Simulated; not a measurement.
# RhS, PBE: a self-consistent calculation at fixed positions

Program: an electronic-structure code (development build), plane waves with its own PAW datasets. The cell is a known structure type with other elements put in, at an estimated volume. It was generated, and needn't be a real material.

## Input

Lengths are in Å, energies in eV and positions fractional. Keys for the starting density, mixing and convergence are left out.

```yaml
crystal:
  lattice:
    - [0.0, 2.576603, 2.576603]
    - [2.576603, 0.0, 2.576603]
    - [2.576603, 2.576603, 0.0]
  atoms:
    - { symbol: Rh, position: [0.0, 0.0, 0.0] }
    - { symbol: S, position: [0.5, 0.5, 0.5] }
kpoints:
  mp_grid: { grid: [6, 6, 6], shift: [0.0, 0.0, 0.0] }
magnetization:
  spin_polarized: false
scf:
  occupations: { method: fermi_dirac }
  lower_state_search: "off"
hamiltonian:
  pseudopotentials: { kind: paw }
  xc: pbe
basis:
  ecutwfc: 420
```

## Result

- Free energy: -7304.8654 eV per cell, -3652.4327 eV per atom (its zero depends on the PAW datasets)
- Energy extrapolated to zero smearing: -7304.8348 eV per cell
- Valence electrons: 23
- k-points at the start of the run: 16
- Spin: not polarised

Electrons near each atom are the smooth valence density's integral over a sphere (radii in Å: Rh 1.40, S 1.32). The spheres may overlap, only waves up to 11 Å⁻¹ are summed, and the values aren't ionic charges.

| Atom | Electrons |
|---|---|
| Rh 1 | 16.04 |
| S 2 | 5.30 |

Long-wave Fourier components of the smooth valence density, as its integral over the cell times exp(-iG·r), in electrons:

| h k l | d, Å | Re | Im |
|---|---|---|---|
| 0 0 1 | 2.975 | 8.10 | 0.00 |
| 0 1 0 | 2.975 | 8.10 | 0.00 |
| 1 0 0 | 2.975 | 8.10 | 0.00 |
| 1 1 1 | 2.975 | 8.10 | 0.00 |
| 0 1 1 | 2.577 | 11.1 | 0.00 |
| 1 0 1 | 2.577 | 11.1 | 0.00 |
| 1 1 0 | 2.577 | 11.1 | 0.00 |
| 0 1 -1 | 1.822 | 6.22 | 0.00 |
| 1 0 -1 | 1.822 | 6.22 | 0.00 |
| 1 1 2 | 1.822 | 6.22 | 0.00 |
| 1 2 1 | 1.822 | 6.22 | 0.00 |
| 1 -1 0 | 1.822 | 6.22 | 0.00 |
| 2 1 1 | 1.822 | 6.22 | 0.00 |
| 0 1 2 | 1.554 | 4.09 | 0.00 |

This state isn't known to be the ground state.
